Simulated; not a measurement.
# Ru2PrGe2Pb4Se4, r2SCAN: a self-consistent calculation at fixed positions

Program: an electronic-structure code (development build), plane waves with its own PAW datasets. The cell is a stack of two films. It was generated, and needn't be a real material.

## Input

Lengths are in Å, energies in eV and positions fractional. Keys for the starting density, mixing and convergence are left out.

```yaml
crystal:
  lattice:
    - [5.266762, -0.003397, 0.033397]
    - [-1.926095, 3.976952, -0.018336]
    - [0.112537, -0.027279, 17.651826]
  atoms:
    - { symbol: Ru, position: [0.504238, 0.848978, 0.037133] }
    - { symbol: Ru, position: [0.698205, 0.468262, 0.177844] }
    - { symbol: Pr, position: [0.268635, 0.77288, 0.236508] }
    - { symbol: Ge, position: [0.323851, 0.274011, 0.056236] }
    - { symbol: Ge, position: [0.865214, 0.075218, 0.135913] }
    - { symbol: Pb, position: [0.530932, 0.168953, 0.413922] }
    - { symbol: Pb, position: [0.866897, 0.779269, 0.582479] }
    - { symbol: Pb, position: [0.186866, 0.500176, 0.75233] }
    - { symbol: Pb, position: [0.518164, 0.169614, 0.924761] }
    - { symbol: Se, position: [0.852408, 0.832707, 0.321937] }
    - { symbol: Se, position: [0.192429, 0.499172, 0.500894] }
    - { symbol: Se, position: [0.516401, 0.151526, 0.669679] }
    - { symbol: Se, position: [0.842637, 0.833631, 0.847984] }
kpoints:
  mp_grid: { grid: [4, 5, 1], shift: [0.5, 0.5, 0.5] }
magnetization:
  spin_polarized: false
scf:
  occupations: { method: fermi_dirac, width: 0.1209 }
  lower_state_search: standard
hamiltonian:
  pseudopotentials: { kind: paw }
  xc: r2scan
basis:
  ecutwfc: 500
```

## Result

- Free energy: -96932.3402 eV per cell, -7456.3339 eV per atom (its zero depends on the PAW datasets)
- Energy extrapolated to zero smearing: -96932.0316 eV per cell
- Valence electrons: 193
- k-points at the start of the run: 10
- Spin: not polarised

Electrons near each atom are the smooth valence density's integral over a sphere (radii in Å: Ru 1.40, Pr 1.40, Ge 1.40, Pb 1.40, Se 1.40). The spheres may overlap, only waves up to 11 Å⁻¹ are summed, and the values aren't ionic charges.

| Atom | Electrons |
|---|---|
| Ru 1 | 15.35 |
| Ru 2 | 15.12 |
| Pr 3 | 10.38 |
| Ge 4 | 13.21 |
| Ge 5 | 13.18 |
| Pb 6 | 11.83 |
| Pb 7 | 11.81 |
| Pb 8 | 11.78 |
| Pb 9 | 12.09 |
| Se 10 | 15.01 |
| Se 11 | 14.92 |
| Se 12 | 14.91 |
| Se 13 | 14.87 |

Long-wave Fourier components of the smooth valence density, as its integral over the cell times exp(-iG·r), in electrons:

| h k l | d, Å | Re | Im |
|---|---|---|---|
| 0 0 1 | 17.651 | 12.9 | -13.3 |
| 0 0 2 | 8.825 | 0.98 | -18.0 |
| 0 0 3 | 5.884 | -8.02 | -7.77 |
| 1 0 0 | 4.738 | -18.3 | 14.4 |
| 1 0 1 | 4.588 | -7.04 | 5.63 |
| 1 0 -1 | 4.565 | -28.9 | 8.65 |
| 0 0 4 | 4.413 | -6.39 | -4.35 |
| 1 0 2 | 4.192 | -22.5 | -10.1 |
| 1 0 -2 | 4.157 | -14.9 | -23.4 |
| 1 -1 0 | 4.033 | 5.48 | -6.07 |
| 0 1 0 | 3.976 | 13.5 | 3.24 |
| 1 -1 1 | 3.942 | 8.17 | -0.27 |
| 1 -1 -1 | 3.922 | 9.38 | 10.1 |
| 0 1 -1 | 3.881 | 10.1 | -4.24 |

This state isn't known to be the ground state.
